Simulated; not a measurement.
# LaRhF6Li, r2SCAN: a self-consistent calculation at fixed positions

Program: an electronic-structure code (development build), plane waves with its own PAW datasets. The cell is a crystal's, with a point defect. It was generated, and needn't be a real material.

## Input

Lengths are in Å, energies in eV and positions fractional. Keys for the starting density, mixing and convergence are left out.

```yaml
crystal:
  lattice:
    - [2.703602, 4.705439, 0.008937]
    - [-2.744555, 4.729083, -0.000354]
    - [0.022016, -3.14038, 4.924877]
  atoms:
    - { symbol: La, position: [0.464933, 0.506201, 0.498162] }
    - { symbol: Rh, position: [0.021764, 0.991655, 0.993044] }
    - { symbol: F, position: [0.242167, 0.868528, 0.744624] }
    - { symbol: F, position: [0.621204, 0.240244, 0.738569] }
    - { symbol: F, position: [0.848566, 0.670319, 0.764264] }
    - { symbol: F, position: [0.778749, 0.116312, 0.267124] }
    - { symbol: F, position: [0.393084, 0.758324, 0.278834] }
    - { symbol: F, position: [0.092242, 0.369606, 0.229] }
    - { symbol: Li, position: [0.654088, 0.703153, 0.148802] }
kpoints:
  mp_grid: { grid: [4, 4, 4], shift: [0.0, 0.0, 0.5] }
magnetization:
  spin_polarized: false
scf:
  occupations: { method: fermi_dirac }
  lower_state_search: "off"
hamiltonian:
  pseudopotentials: { kind: paw }
  xc: r2scan
total_charge: -1
basis:
  ecutwfc: 500
```

## Result

- Free energy: -17740.9401 eV per cell, -1971.2156 eV per atom (its zero depends on the PAW datasets)
- Energy extrapolated to zero smearing: -17740.8469 eV per cell
- Valence electrons: 74
- k-points at the start of the run: 32
- Spin: not polarised

Electrons near each atom are the smooth valence density's integral over a sphere (radii in Å: La 1.40, Rh 1.40, F 0.96, Li 1.40). The spheres may overlap, only waves up to 11 Å⁻¹ are summed, and the values aren't ionic charges.

| Atom | Electrons |
|---|---|
| La 1 | 8.92 |
| Rh 2 | 16.66 |
| F 3 | 6.89 |
| F 4 | 6.82 |
| F 5 | 6.80 |
| F 6 | 6.77 |
| F 7 | 6.86 |
| F 8 | 6.84 |
| Li 9 | 3.27 |

Long-wave Fourier components of the smooth valence density, as its integral over the cell times exp(-iG·r), in electrons:

| h k l | d, Å | Re | Im |
|---|---|---|---|
| 0 0 1 | 4.928 | 7.13 | -1.08 |
| 0 1 0 | 4.507 | 8.72 | 4.37 |
| 1 1 -1 | 4.492 | 8.77 | -4.88 |
| 1 0 0 | 4.484 | 6.57 | 0.50 |
| 0 1 -1 | 3.991 | 21.7 | -0.80 |
| 1 1 0 | 3.980 | 22.6 | -2.83 |
| 1 0 -1 | 3.959 | 22.8 | 0.92 |
| 1 0 1 | 2.911 | 13.0 | -0.26 |
| 0 1 1 | 2.911 | 8.77 | 2.70 |
| 1 1 -2 | 2.907 | 10.9 | -2.65 |
| 1 2 -1 | 2.734 | -0.60 | 1.33 |
| 1 -1 0 | 2.724 | 2.34 | 1.14 |
| 2 1 -1 | 2.713 | -1.80 | -1.10 |
| 0 1 -2 | 2.510 | 6.11 | -3.00 |

This state isn't known to be the ground state.
